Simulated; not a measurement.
# WC, ωPBEh: a self-consistent calculation at fixed positions

Program: an electronic-structure code (development build), plane waves with its own PAW datasets. The cell matches entry 2102277 of the Crystallography Open Database, at 0.963 times its volume per atom.

## Input

Lengths are in Å, energies in eV and positions fractional. Keys for the starting density, mixing and convergence are left out.

```yaml
crystal:
  lattice:
    - [2.85520915, 0.0, 0.0]
    - [-1.42760458, 2.47268459, 0.0]
    - [0.0, 0.0, 2.79418691]
  atoms:
    - { symbol: W, position: [0.0, 0.0, 0.0], spin: 1.0 }
    - { symbol: C, position: [0.66667, 0.33333, 0.5], spin: 0.0 }
kpoints:
  mp_grid: { grid: [4, 4, 4], shift: [0, 0, 0] }
magnetization:
  spin_polarized: true
scf:
  occupations: { method: fermi_dirac }
hamiltonian:
  pseudopotentials: { kind: paw }
  xc: wpbeh
basis:
  ecutwfc: 420
```

## Result

The hybrid ran on the mesh above. Its free energy and density were then corrected to a 7×7×6 mesh, by adding the change that a PBE run showed between the two meshes.

- Free energy: -10627.0705 eV per cell, -5313.5352 eV per atom (its zero depends on the PAW datasets)
- Valence electrons: 18
- k-points at the start of the run: 12
- Spin: collinear, with every site's spin moment under 0.01 μB

Electrons near each atom are the smooth valence density's integral over a sphere (radii in Å: W 1.40, C 1.06). The spheres may overlap, only waves up to 11 Å⁻¹ are summed, and the values aren't ionic charges.

| Atom | Electrons |
|---|---|
| W 1 | 13.17 |
| C 2 | 4.23 |

Long-wave Fourier components of the smooth valence density, as its integral over the cell times exp(-iG·r), in electrons:

| h k l | d, Å | Re | Im |
|---|---|---|---|
| 0 0 1 | 2.794 | 4.49 | 0.00 |
| 0 1 0 | 2.473 | 4.69 | -1.59 |
| 1 0 0 | 2.473 | 4.69 | 1.59 |
| 1 -1 0 | 2.473 | 4.69 | -1.59 |
| 0 1 1 | 1.852 | 3.74 | 0.89 |
| 0 1 -1 | 1.852 | 3.74 | 0.89 |
| 1 0 1 | 1.852 | 3.74 | -0.89 |
| 1 0 -1 | 1.852 | 3.74 | -0.89 |
| 1 -1 1 | 1.852 | 3.74 | 0.89 |
| 1 -1 -1 | 1.852 | 3.74 | 0.89 |
| 2 -1 0 | 1.428 | 1.90 | 0.00 |
| 1 1 0 | 1.428 | 1.90 | 0.00 |
| 1 -2 0 | 1.428 | 1.90 | 0.00 |
| 0 0 2 | 1.397 | 1.74 | 0.00 |

This state isn't known to be the ground state.
